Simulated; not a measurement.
# Ge9Br3, PBE: a self-consistent calculation at fixed positions

Program: an electronic-structure code (development build), plane waves with its own PAW datasets. The cell is a slab in vacuum. It was generated, and needn't be a real material.

## Input

Lengths are in Å, energies in eV and positions fractional. Keys for the starting density, mixing and convergence are left out.

```yaml
crystal:
  lattice:
    - [4.291382, 0.0, 0.0]
    - [-0.262996, 4.259935, 0.0]
    - [0.0, 0.0, 24.043429]
  atoms:
    - { symbol: Ge, position: [0.515235, 0.919372, 0.053255] }
    - { symbol: Ge, position: [0.647776, 0.926184, 0.228778] }
    - { symbol: Ge, position: [0.7739, 0.814682, 0.415781] }
    - { symbol: Ge, position: [0.575829, 0.452909, 0.134825] }
    - { symbol: Ge, position: [0.736381, 0.438506, 0.310388] }
    - { symbol: Ge, position: [0.908374, 0.345821, 0.50821] }
    - { symbol: Ge, position: [0.090843, 0.449778, 0.043013] }
    - { symbol: Ge, position: [0.13815, 0.404061, 0.228398] }
    - { symbol: Ge, position: [0.403572, 0.29093, 0.417035] }
    - { symbol: Br, position: [0.096456, 0.888204, 0.144452] }
    - { symbol: Br, position: [0.299891, 0.865269, 0.320931] }
    - { symbol: Br, position: [0.454867, 0.835403, 0.501188] }
kpoints:
  mp_grid: { grid: [4, 4, 1], shift: [0.0, 0.5, 0.0] }
magnetization:
  spin_polarized: false
scf:
  occupations: { method: fermi_dirac }
  lower_state_search: "off"
hamiltonian:
  pseudopotentials: { kind: paw }
  xc: pbe
basis:
  ecutwfc: 420
```

## Result

- Free energy: -46997.3812 eV per cell, -3916.4484 eV per atom (its zero depends on the PAW datasets)
- Energy extrapolated to zero smearing: -46997.2687 eV per cell
- Valence electrons: 147
- k-points at the start of the run: 8
- Spin: not polarised

Electrons near each atom are the smooth valence density's integral over a sphere (radii in Å: Ge 1.40, Br 1.40). The spheres may overlap, only waves up to 11 Å⁻¹ are summed, and the values aren't ionic charges.

| Atom | Electrons |
|---|---|
| Ge 1 | 12.65 |
| Ge 2 | 12.73 |
| Ge 3 | 12.81 |
| Ge 4 | 12.66 |
| Ge 5 | 12.72 |
| Ge 6 | 12.50 |
| Ge 7 | 12.56 |
| Ge 8 | 12.70 |
| Ge 9 | 12.72 |
| Br 10 | 6.07 |
| Br 11 | 6.12 |
| Br 12 | 6.12 |

Long-wave Fourier components of the smooth valence density, as its integral over the cell times exp(-iG·r), in electrons:

| h k l | d, Å | Re | Im |
|---|---|---|---|
| 0 0 1 | 24.043 | -9.24 | -83.9 |
| 0 0 2 | 12.022 | 12.4 | -5.95 |
| 0 0 3 | 8.014 | -11.7 | -23.5 |
| 0 0 4 | 6.011 | 17.8 | -3.76 |
| 0 0 5 | 4.809 | -0.92 | -28.2 |
| 1 0 0 | 4.283 | -12.4 | 14.8 |
| 0 1 0 | 4.260 | -17.5 | -6.80 |
| 1 0 1 | 4.217 | 6.43 | -2.56 |
| 1 0 -1 | 4.217 | -13.4 | -25.8 |
| 0 1 1 | 4.195 | -2.06 | 17.5 |
| 0 1 -1 | 4.195 | 0.87 | -2.88 |
| 1 0 2 | 4.035 | -5.49 | -3.92 |
| 1 0 -2 | 4.035 | 9.74 | -2.65 |
| 0 1 2 | 4.015 | 1.26 | 1.23 |

This state isn't known to be the ground state.
